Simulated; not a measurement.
# F6NaSiRb2, a composed functional: a self-consistent calculation at fixed positions

Program: an electronic-structure code (development build), plane waves with its own PAW datasets. The cell is a known structure type with other elements put in, then strained and with its atoms displaced. It was generated, and needn't be a real material.

## Input

Lengths are in Å, energies in eV and positions fractional. Keys for the starting density, mixing and convergence are left out.

```yaml
crystal:
  lattice:
    - [-0.084179, 4.278523, 4.384815]
    - [4.158658, 0.061416, 4.23922]
    - [4.159758, 4.134028, 0.060316]
  atoms:
    - { symbol: F, position: [0.789372, 0.216184, 0.256881] }
    - { symbol: F, position: [0.230708, 0.77851, 0.219434] }
    - { symbol: F, position: [0.25049, 0.788147, 0.737061] }
    - { symbol: F, position: [0.825524, 0.211536, 0.752634] }
    - { symbol: F, position: [0.23686, 0.193091, 0.818993] }
    - { symbol: F, position: [0.758486, 0.743749, 0.287056] }
    - { symbol: Na, position: [0.478833, 0.49768, 0.527392] }
    - { symbol: Si, position: [0.034921, 0.987906, 0.015553] }
    - { symbol: Rb, position: [0.244417, 0.215462, 0.236879] }
    - { symbol: Rb, position: [0.748878, 0.774114, 0.773995] }
kpoints:
  mp_grid: { grid: [4, 4, 4], shift: [0.0, 0.5, 0.5] }
magnetization:
  spin_polarized: false
scf:
  occupations: { method: fermi_dirac, width: 0.0794 }
  lower_state_search: "off"
hamiltonian:
  pseudopotentials: { kind: paw }
  xc: { exchange: r2scan, correlation: pbe }
basis:
  ecutwfc: 500
```

## Result

- Free energy: -13551.3805 eV per cell, -1355.1380 eV per atom (its zero depends on the PAW datasets)
- Energy extrapolated to zero smearing: -13551.3486 eV per cell
- Valence electrons: 73
- k-points at the start of the run: 32
- Spin: not polarised

Electrons near each atom are the smooth valence density's integral over a sphere (radii in Å: F 0.96, Na 1.40, Si 1.40, Rb 1.40). The spheres may overlap, only waves up to 11 Å⁻¹ are summed, and the values aren't ionic charges.

| Atom | Electrons |
|---|---|
| F 1 | 6.75 |
| F 2 | 6.85 |
| F 3 | 6.76 |
| F 4 | 6.75 |
| F 5 | 6.83 |
| F 6 | 6.72 |
| Na 7 | 8.44 |
| Si 8 | 4.86 |
| Rb 9 | 7.52 |
| Rb 10 | 7.49 |

Long-wave Fourier components of the smooth valence density, as its integral over the cell times exp(-iG·r), in electrons:

| h k l | d, Å | Re | Im |
|---|---|---|---|
| 1 0 0 | 5.015 | 0.91 | -2.08 |
| 1 1 1 | 4.883 | -4.93 | -0.45 |
| 0 1 0 | 4.792 | 4.35 | 0.67 |
| 0 0 1 | 4.791 | -2.30 | 0.68 |
| 1 1 0 | 4.277 | 10.5 | -5.92 |
| 0 1 1 | 4.200 | 10.4 | -1.47 |
| 1 0 1 | 4.171 | 10.4 | -4.88 |
| 2 1 1 | 3.061 | 5.95 | 1.50 |
| 1 0 -1 | 3.026 | 4.87 | -2.59 |
| 1 -1 0 | 2.988 | 6.71 | 1.60 |
| 1 2 1 | 2.968 | 4.59 | 0.54 |
| 1 1 2 | 2.932 | 3.13 | -5.65 |
| 0 1 -1 | 2.917 | 6.34 | -3.16 |
| 2 1 0 | 2.624 | -6.03 | -3.89 |

This state isn't known to be the ground state.
